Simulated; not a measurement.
# Ti5Ho, r2SCAN: a self-consistent calculation at fixed positions

Program: an electronic-structure code (development build), plane waves with its own PAW datasets. The cell is a known structure type with other elements put in, at an estimated volume. It was generated, and needn't be a real material.

## Input

Lengths are in Å, energies in eV and positions fractional. Keys for the starting density, mixing and convergence are left out.

```yaml
crystal:
  lattice:
    - [2.62543516, 4.5473828, 0.0]
    - [-2.62543516, 4.5473828, 0.0]
    - [0.0, 0.0, 4.08205645]
  atoms:
    - { symbol: Ti, position: [0.3333, 0.3334, 0.0] }
    - { symbol: Ti, position: [0.6666, 0.6667, 0.0] }
    - { symbol: Ho, position: [0.0, 0.0, 0.0] }
    - { symbol: Ti, position: [0.5, 0.5, 0.5] }
    - { symbol: Ti, position: [0.5, 0.0, 0.5] }
    - { symbol: Ti, position: [0.0, 0.5, 0.5] }
kpoints:
  mp_grid: { grid: [4, 4, 5], shift: [0.0, 0.0, 0.5] }
magnetization:
  spin_polarized: false
scf:
  occupations: { method: fermi_dirac, width: 0.0513 }
  lower_state_search: standard
hamiltonian:
  pseudopotentials: { kind: paw }
  xc: r2scan
basis:
  ecutwfc: 500
```

## Result

- Free energy: -23845.5876 eV per cell, -3974.2646 eV per atom (its zero depends on the PAW datasets)
- Energy extrapolated to zero smearing: -23845.4907 eV per cell
- Valence electrons: 81
- k-points at the start of the run: 42 (the crystal's symmetry wasn't imposed)
- Spin: not polarised

Electrons near each atom are the smooth valence density's integral over a sphere (radii in Å: Ti 1.40, Ho 1.40). The spheres may overlap, only waves up to 11 Å⁻¹ are summed, and the values aren't ionic charges.

| Atom | Electrons |
|---|---|
| Ti 1 | 11.46 |
| Ti 2 | 11.46 |
| Ho 3 | 19.06 |
| Ti 4 | 11.44 |
| Ti 5 | 11.44 |
| Ti 6 | 11.44 |

Long-wave Fourier components of the smooth valence density, as its integral over the cell times exp(-iG·r), in electrons:

| h k l | d, Å | Re | Im |
|---|---|---|---|
| 0 1 0 | 4.547 | -2.07 | 0.00 |
| 1 0 0 | 4.547 | -2.07 | 0.00 |
| 1 1 0 | 4.547 | -2.06 | 0.00 |
| 0 0 1 | 4.082 | 7.20 | 0.00 |
| 0 1 1 | 3.038 | 13.7 | 0.00 |
| 0 1 -1 | 3.038 | 13.7 | 0.00 |
| 1 0 1 | 3.038 | 13.7 | 0.00 |
| 1 0 -1 | 3.038 | 13.7 | 0.00 |
| 1 1 1 | 3.038 | 13.7 | 0.00 |
| 1 1 -1 | 3.038 | 13.7 | 0.00 |
| 1 -1 0 | 2.625 | 18.8 | 0.01 |
| 1 2 0 | 2.625 | 18.8 | 0.00 |
| 2 1 0 | 2.625 | 18.8 | 0.00 |
| 0 2 0 | 2.274 | 21.9 | 0.00 |

This state isn't known to be the ground state.
